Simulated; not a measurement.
# Na4Ag2Sb2, r2SCAN: a self-consistent calculation at fixed positions

Program: an electronic-structure code (development build), plane waves with its own PAW datasets. The cell is a known structure type with other elements put in, at an estimated volume, with no exact symmetry. It was generated, and needn't be a real material. It carries a charge of +1 e.

## Input

Lengths are in Å, energies in eV and positions fractional. Keys for the starting density, mixing and convergence are left out.

```yaml
crystal:
  lattice:
    - [4.67447123, 3.97280533, -0.0228161]
    - [4.63016962, -3.92071718, -0.02248048]
    - [0.02814144, 0.00024553, -5.74130562]
  atoms:
    - { symbol: Na, position: [0.682563, 0.967829, 0.778445], spin: 0.125 }
    - { symbol: Na, position: [0.291418, 0.069158, 0.288375], spin: 0.125 }
    - { symbol: Na, position: [0.94858, 0.689364, 0.2549], spin: 0.125 }
    - { symbol: Na, position: [0.0296, 0.329777, 0.736561], spin: 0.125 }
    - { symbol: Ag, position: [0.474931, 0.426278, 0.986007], spin: 0.125 }
    - { symbol: Ag, position: [0.459681, 0.473087, 0.461831], spin: 0.125 }
    - { symbol: Sb, position: [0.241828, 0.762149, 0.773379], spin: 0.125 }
    - { symbol: Sb, position: [0.820917, 0.198397, 0.218922], spin: 0.125 }
kpoints:
  mp_grid: { grid: [3, 3, 3], shift: [0.5, 0.0, 0.5] }
magnetization:
  spin_polarized: true
scf:
  occupations: { method: fermi_dirac, width: 0.0668 }
hamiltonian:
  pseudopotentials: { kind: paw }
  xc: r2scan
basis:
  ecutwfc: 500
total_charge: 1.0
```

## Result

- Free energy: -34169.6811 eV per cell, -4271.2101 eV per atom (its zero depends on the PAW datasets)
- Energy extrapolated to zero smearing: -34169.6467 eV per cell
- Valence electrons: 103
- k-points at the start of the run: 14
- Spin: collinear, with every site's spin moment under 0.01 μB

Electrons near each atom are the smooth valence density's integral over a sphere (radii in Å: Na 1.40, Ag 1.40, Sb 1.40). The spheres may overlap, only waves up to 11 Å⁻¹ are summed, and the values aren't ionic charges.

| Atom | Electrons |
|---|---|
| Na 1 | 8.21 |
| Na 2 | 8.24 |
| Na 3 | 8.21 |
| Na 4 | 8.22 |
| Ag 5 | 18.10 |
| Ag 6 | 18.01 |
| Sb 7 | 13.10 |
| Sb 8 | 13.10 |

Long-wave Fourier components of the smooth valence density, as the integral over the cell of the density times exp(-iG·r), in electrons:

| h k l | d, Å | Re | Im |
|---|---|---|---|
| 1 0 0 | 6.053 | -16.8 | -7.58 |
| 0 1 0 | 5.986 | -18.5 | -11.2 |
| 0 0 1 | 5.741 | 3.38 | -2.37 |
| 1 1 0 | 4.652 | 31.7 | 14.3 |
| 1 0 1 | 4.179 | 9.80 | 1.70 |
| 0 1 1 | 4.157 | -10.6 | -3.82 |
| 1 0 -1 | 4.152 | -10.9 | 7.54 |
| 0 1 -1 | 4.130 | 14.3 | -2.89 |
| 1 -1 0 | 3.947 | 7.28 | 2.59 |
| 1 1 1 | 3.632 | 2.85 | 3.43 |
| 1 1 -1 | 3.597 | 3.58 | 6.37 |
| 1 -1 1 | 3.252 | -21.5 | -10.5 |
| 1 -1 -1 | 3.252 | 14.8 | 7.55 |
| 2 0 0 | 3.026 | 10.1 | 16.0 |

This state isn't known to be the ground state.
